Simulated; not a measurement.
# Rh21Lu7B7, r2SCAN: a self-consistent calculation at fixed positions

Program: an electronic-structure code (development build), plane waves with its own PAW datasets. The cell is a slab in vacuum. It was generated, and needn't be a real material.

## Input

Lengths are in Å, energies in eV and positions fractional. Keys for the starting density, mixing and convergence are left out.

```yaml
crystal:
  lattice:
    - [4.22267, 0.0, 0.0]
    - [0.120133, -6.122401, 0.0]
    - [0.0, 0.0, 36.45494622]
  atoms:
    - { symbol: Rh, position: [0.504604, 0.863855, 0.23316452] }
    - { symbol: Rh, position: [0.537469, 0.412352, 0.32371021] }
    - { symbol: Rh, position: [0.577551, 0.904431, 0.39326466] }
    - { symbol: Rh, position: [0.546212, 0.39525, 0.4834897] }
    - { symbol: Rh, position: [0.542995, 0.91967, 0.57013522] }
    - { symbol: Rh, position: [0.599892, 0.394365, 0.64108844] }
    - { symbol: Rh, position: [0.607406, 0.928804, 0.72561127] }
    - { symbol: Rh, position: [0.023008, 0.145263, 0.27493269] }
    - { symbol: Rh, position: [0.036694, 0.670123, 0.36316266] }
    - { symbol: Rh, position: [0.023902, 0.138455, 0.43973218] }
    - { symbol: Rh, position: [0.092903, 0.625572, 0.51900107] }
    - { symbol: Rh, position: [0.059241, 0.208363, 0.60589445] }
    - { symbol: Rh, position: [0.10718, 0.687084, 0.68413758] }
    - { symbol: Rh, position: [0.113126, 0.207485, 0.76683548] }
    - { symbol: Rh, position: [0.457775, 0.372277, 0.24517424] }
    - { symbol: Rh, position: [0.472054, 0.876408, 0.31713358] }
    - { symbol: Rh, position: [0.532245, 0.401135, 0.40287604] }
    - { symbol: Rh, position: [0.501557, 0.923818, 0.48610154] }
    - { symbol: Rh, position: [0.527792, 0.425639, 0.56745304] }
    - { symbol: Rh, position: [0.595695, 0.925577, 0.64236041] }
    - { symbol: Rh, position: [0.588616, 0.458745, 0.72974866] }
    - { symbol: Lu, position: [0.989889, 0.631999, 0.27430448] }
    - { symbol: Lu, position: [0.984717, 0.171886, 0.3624461] }
    - { symbol: Lu, position: [0.040017, 0.622141, 0.44028269] }
    - { symbol: Lu, position: [0.046945, 0.131953, 0.51909351] }
    - { symbol: Lu, position: [0.065692, 0.670695, 0.60109939] }
    - { symbol: Lu, position: [0.132074, 0.1634, 0.68742181] }
    - { symbol: Lu, position: [0.136773, 0.670006, 0.7646081] }
    - { symbol: B, position: [0.545364, 0.122306, 0.27294988] }
    - { symbol: B, position: [0.552627, 0.637155, 0.35910952] }
    - { symbol: B, position: [0.570056, 0.134849, 0.43578375] }
    - { symbol: B, position: [0.619123, 0.675257, 0.52084319] }
    - { symbol: B, position: [0.574147, 0.182563, 0.60469609] }
    - { symbol: B, position: [0.606355, 0.694045, 0.68700545] }
    - { symbol: B, position: [0.602659, 0.186775, 0.76639213] }
kpoints:
  mp_grid: { grid: [4, 3, 1], shift: [0.0, 0.0, 0.0] }
magnetization:
  spin_polarized: false
scf:
  occupations: { method: fermi_dirac, width: 0.0441 }
  lower_state_search: "off"
hamiltonian:
  pseudopotentials: { kind: paw }
  xc: r2scan
efield:
  axis: 3
  dipole_correction: true
basis:
  ecutwfc: 500
```

## Result

- Free energy: -239037.9442 eV per cell, -6829.6555 eV per atom (its zero depends on the PAW datasets)
- Energy extrapolated to zero smearing: -239037.8488 eV per cell
- Valence electrons: 553
- k-points at the start of the run: 7
- Spin: not polarised

Electrons near each atom are the smooth valence density's integral over a sphere (radii in Å: Rh 1.40, Lu 1.40, B 1.15). The spheres may overlap, only waves up to 11 Å⁻¹ are summed, and the values aren't ionic charges.

| Atom | Electrons |
|---|---|
| Rh 1 | 16.07 |
| Rh 2 | 16.45 |
| Rh 3 | 16.54 |
| Rh 4 | 16.31 |
| Rh 5 | 16.41 |
| Rh 6 | 16.55 |
| Rh 7 | 16.45 |
| Rh 8 | 16.36 |
| Rh 9 | 16.46 |
| Rh 10 | 16.50 |
| Rh 11 | 16.46 |
| Rh 12 | 16.49 |
| Rh 13 | 16.39 |
| Rh 14 | 16.36 |
| Rh 15 | 16.45 |
| Rh 16 | 16.29 |
| Rh 17 | 16.53 |
| Rh 18 | 16.47 |
| Rh 19 | 16.43 |
| Rh 20 | 16.43 |
| Rh 21 | 16.45 |
| Lu 22 | 22.86 |
| Lu 23 | 22.94 |
| Lu 24 | 22.87 |
| Lu 25 | 22.92 |
| Lu 26 | 22.95 |
| Lu 27 | 22.85 |
| Lu 28 | 22.84 |
| B 29 | 3.37 |
| B 30 | 3.58 |
| B 31 | 3.30 |
| B 32 | 3.10 |
| B 33 | 3.81 |
| B 34 | 3.21 |
| B 35 | 2.82 |

Long-wave Fourier components of the smooth valence density, as its integral over the cell times exp(-iG·r), in electrons:

| h k l | d, Å | Re | Im |
|---|---|---|---|
| 0 0 1 | 36.455 | -301 | 9.60 |
| 0 0 2 | 18.227 | -65.5 | 3.37 |
| 0 0 3 | 12.152 | 80.3 | -8.21 |
| 0 0 4 | 9.114 | 56.4 | -5.74 |
| 0 0 5 | 7.291 | -17.3 | 4.47 |
| 0 1 0 | 6.122 | -11.1 | 0.54 |
| 0 0 6 | 6.076 | -60.6 | 8.52 |
| 0 1 1 | 6.038 | 4.45 | 8.22 |
| 0 1 -1 | 6.038 | 1.96 | 3.50 |
| 0 1 2 | 5.804 | 7.30 | -17.2 |
| 0 1 -2 | 5.804 | 2.65 | -2.50 |
| 0 1 3 | 5.468 | -2.88 | 0.41 |
| 0 1 -3 | 5.468 | 6.76 | -1.51 |
| 0 0 7 | 5.208 | -4.15 | -1.82 |

This state isn't known to be the ground state.
